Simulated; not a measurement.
# In3F, r2SCAN: a self-consistent calculation at fixed positions

Program: an electronic-structure code (development build), plane waves with its own PAW datasets. The cell is a known structure type with other elements put in, then strained and with its atoms displaced. It was generated, and needn't be a real material.

## Input

Lengths are in Å, energies in eV and positions fractional. Keys for the starting density, mixing and convergence are left out.

```yaml
crystal:
  lattice:
    - [4.634424, 0.080921, -0.001871]
    - [0.080921, 4.452838, 0.016921]
    - [-0.001871, 0.016921, 4.449009]
  atoms:
    - { symbol: In, position: [0.01386, 0.575759, 0.553734] }
    - { symbol: In, position: [0.580524, 0.979745, 0.414166] }
    - { symbol: In, position: [0.503657, 0.518746, 0.967727] }
    - { symbol: F, position: [0.035853, 0.972424, 0.994031] }
kpoints:
  mp_grid: { grid: [4, 4, 4], shift: [0.5, 0.5, 0.0] }
magnetization:
  spin_polarized: false
scf:
  occupations: { method: fermi_dirac }
  lower_state_search: "off"
hamiltonian:
  pseudopotentials: { kind: paw }
  xc: r2scan
basis:
  ecutwfc: 500
```

## Result

- Free energy: -17644.5372 eV per cell, -4411.1343 eV per atom (its zero depends on the PAW datasets)
- Energy extrapolated to zero smearing: -17644.5108 eV per cell
- Valence electrons: 46
- k-points at the start of the run: 32
- Spin: not polarised

Electrons near each atom are the smooth valence density's integral over a sphere (radii in Å: In 1.40, F 0.96). The spheres may overlap, only waves up to 11 Å⁻¹ are summed, and the values aren't ionic charges.

| Atom | Electrons |
|---|---|
| In 1 | 11.40 |
| In 2 | 11.41 |
| In 3 | 11.39 |
| F 4 | 6.64 |

Long-wave Fourier components of the smooth valence density, as its integral over the cell times exp(-iG·r), in electrons:

| h k l | d, Å | Re | Im |
|---|---|---|---|
| 1 0 0 | 4.632 | -2.58 | 2.79 |
| 0 1 0 | 4.451 | -2.47 | 7.97 |
| 0 0 1 | 4.449 | -1.74 | 0.43 |
| 1 1 0 | 3.268 | -0.53 | 5.82 |
| 1 0 -1 | 3.210 | -5.89 | -8.61 |
| 1 0 1 | 3.207 | -1.42 | 1.04 |
| 0 1 1 | 3.159 | -2.93 | -10.1 |
| 1 -1 0 | 3.154 | -0.41 | 0.21 |
| 0 1 -1 | 3.135 | -1.12 | 5.22 |
| 1 1 1 | 2.640 | 22.5 | -3.86 |
| 1 1 -1 | 2.628 | 21.9 | -9.49 |
| 1 -1 -1 | 2.580 | 18.5 | -4.52 |
| 1 -1 1 | 2.566 | 23.8 | -0.17 |
| 2 0 0 | 2.316 | 18.6 | -8.18 |

This state isn't known to be the ground state.
